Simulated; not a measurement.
# B4Ho4Se2, PBE +U: a self-consistent calculation at fixed positions

Program: an electronic-structure code (development build), plane waves with its own PAW datasets. The cell is a known structure type with other elements put in, at an estimated volume. It was generated, and needn't be a real material.

## Input

Lengths are in Å, energies in eV and positions fractional. Keys for the starting density, mixing and convergence are left out.

```yaml
crystal:
  lattice:
    - [3.77052601, 0.0, 0.0]
    - [-3.77052701, 6.53074602, 0.0]
    - [0.0, 0.0, 6.70117719]
  atoms:
    - { symbol: B, position: [0.3333, 0.33335, 0.62] }
    - { symbol: B, position: [0.3333, 0.83335, 0.62] }
    - { symbol: B, position: [0.6667, 0.16665, 0.38] }
    - { symbol: B, position: [0.6667, 0.66665, 0.38] }
    - { symbol: Ho, position: [0.3333, 0.33335, 0.29], spin: 4.0 }
    - { symbol: Ho, position: [0.3333, 0.83335, 0.29], spin: -4.0 }
    - { symbol: Ho, position: [0.6667, 0.16665, 0.71], spin: 4.0 }
    - { symbol: Ho, position: [0.6667, 0.66665, 0.71], spin: -4.0 }
    - { symbol: Se, position: [0.0, 0.0, 0.0] }
    - { symbol: Se, position: [0.0, 0.5, 0.0] }
kpoints:
  mp_grid: { grid: [6, 3, 3], shift: [0.0, 0.5, 0.5] }
magnetization:
  spin_polarized: true
scf:
  occupations: { method: gaussian, width: 0.0374 }
hamiltonian:
  pseudopotentials: { kind: paw }
  xc: pbe
  hubbard:
    projectors: all-electron-ortho-atomic
    sites: [{ species: Ho, l: f, u_eff: 5.31 }]
basis:
  ecutwfc: 420
```

## Result

- Free energy: -56832.2322 eV per cell, -5683.2232 eV per atom (its zero depends on the PAW datasets)
- Energy extrapolated to zero smearing: -56832.2298 eV per cell
- Valence electrons: 128
- k-points at the start of the run: 28
- Spin: collinear
- Total spin moment of the cell: about 0.0 μB

Electrons near each atom are the smooth valence density's integral over a sphere (radii in Å: B 1.15, Ho 1.40, Se 1.40). The spheres may overlap, only waves up to 11 Å⁻¹ are summed, and the values aren't ionic charges. The spin moments are the program's own, from other spheres that don't overlap.

| Atom | Electrons | Spin moment, μB |
|---|---|---|
| B 1 | 2.90 | -0.01 |
| B 2 | 2.90 | 0.01 |
| B 3 | 2.90 | -0.01 |
| B 4 | 2.90 | 0.01 |
| Ho 5 | 19.32 | 3.95 |
| Ho 6 | 19.32 | -3.95 |
| Ho 7 | 19.32 | 3.95 |
| Ho 8 | 19.32 | -3.95 |
| Se 9 | 15.11 | 0.00 |
| Se 10 | 15.11 | 0.00 |

Long-wave Fourier components of the smooth valence density, as its integral over the cell times exp(-iG·r), in electrons:

| h k l | d, Å | Re | Im |
|---|---|---|---|
| 0 0 1 | 6.701 | 2.91 | 0.00 |
| 0 0 2 | 3.351 | -26.6 | 0.00 |
| 0 2 0 | 3.265 | -8.77 | 0.00 |
| 1 -2 0 | 3.265 | -8.79 | 0.00 |
| 1 0 0 | 3.265 | -8.75 | 0.00 |
| 0 2 1 | 2.935 | 71.2 | 0.00 |
| 0 2 -1 | 2.935 | -11.1 | 0.00 |
| 1 -2 1 | 2.935 | 71.1 | 0.00 |
| 1 -2 -1 | 2.935 | -11.0 | 0.00 |
| 1 0 1 | 2.935 | -11.1 | 0.00 |
| 1 0 -1 | 2.935 | 71.1 | 0.00 |
| 0 2 2 | 2.338 | 21.7 | 0.00 |
| 0 2 -2 | 2.338 | 52.6 | 0.00 |
| 1 -2 2 | 2.338 | 21.7 | 0.00 |

A later search on this cell and these settings reached a lower state, so the state above isn't the ground state. An open f shell has many self-consistent states, and a run often ends in a higher one.
